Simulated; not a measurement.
# AsSb2Rh2, a composed functional +U: a self-consistent calculation at fixed positions

Program: an electronic-structure code (development build), plane waves with its own PAW datasets. The cell is a known structure type with other elements put in, at an estimated volume. It was generated, and needn't be a real material.

## Input

Lengths are in Å, energies in eV and positions fractional. Keys for the starting density, mixing and convergence are left out.

```yaml
crystal:
  lattice:
    - [0.0, 4.446928, 0.0]
    - [4.446928, 0.0, 0.0]
    - [2.223464, 2.223464, -5.224583]
  atoms:
    - { symbol: As, position: [0.0, 0.0, 0.0] }
    - { symbol: Sb, position: [0.375, 0.375, 0.25] }
    - { symbol: Sb, position: [0.625, 0.625, 0.75] }
    - { symbol: Rh, position: [0.75, 0.25, 0.5] }
    - { symbol: Rh, position: [0.25, 0.75, 0.5] }
kpoints:
  mp_grid: { grid: [5, 5, 4], shift: [0.0, 0.0, 0.0] }
magnetization:
  spin_polarized: false
scf:
  occupations: { method: gaussian, width: 0.0902 }
  lower_state_search: "off"
hamiltonian:
  pseudopotentials: { kind: paw }
  xc: { exchange: { slater: 0.84, b88: 0.16 }, correlation: lyp }
  hubbard: { projectors: atomic, sites: [{ species: Rh, l: d, u_eff: 3.22 }] }
basis:
  ecutwfc: 420
```

## Result

- Free energy: -29886.7842 eV per cell, -5977.3568 eV per atom (its zero depends on the PAW datasets)
- Energy extrapolated to zero smearing: -29886.7769 eV per cell
- Valence electrons: 79
- k-points at the start of the run: 33
- Spin: not polarised

Electrons near each atom are the smooth valence density's integral over a sphere (radii in Å: As 1.40, Sb 1.40, Rh 1.40). The spheres may overlap, only waves up to 11 Å⁻¹ are summed, and the values aren't ionic charges.

| Atom | Electrons |
|---|---|
| As 1 | 13.56 |
| Sb 2 | 13.33 |
| Sb 3 | 13.33 |
| Rh 4 | 16.41 |
| Rh 5 | 16.41 |

Eigenvalues of the Hubbard occupation matrices (for one spin):

- Rh 4 4d: 0.90 0.91 0.91 0.91 0.95
- Rh 5 4d: 0.90 0.91 0.91 0.91 0.95

Long-wave Fourier components of the smooth valence density, as its integral over the cell times exp(-iG·r), in electrons:

| h k l | d, Å | Re | Im |
|---|---|---|---|
| 0 0 1 | 5.225 | -16.1 | 0.00 |
| 0 1 0 | 4.092 | -3.63 | 0.00 |
| 0 1 1 | 4.092 | -3.63 | 0.00 |
| 1 0 0 | 4.092 | -3.63 | 0.00 |
| 1 0 1 | 4.092 | -3.63 | 0.00 |
| 1 1 1 | 3.144 | 6.16 | 0.00 |
| 1 -1 0 | 3.144 | 6.16 | 0.00 |
| 0 1 2 | 2.742 | 20.9 | 0.00 |
| 0 1 -1 | 2.742 | 20.9 | 0.00 |
| 1 0 2 | 2.742 | 20.9 | 0.00 |
| 1 0 -1 | 2.742 | 20.9 | 0.00 |
| 1 1 0 | 2.694 | 28.7 | 0.00 |
| 1 1 2 | 2.694 | 28.7 | 0.00 |
| 1 -1 1 | 2.694 | 28.7 | 0.00 |

This state isn't known to be the ground state.
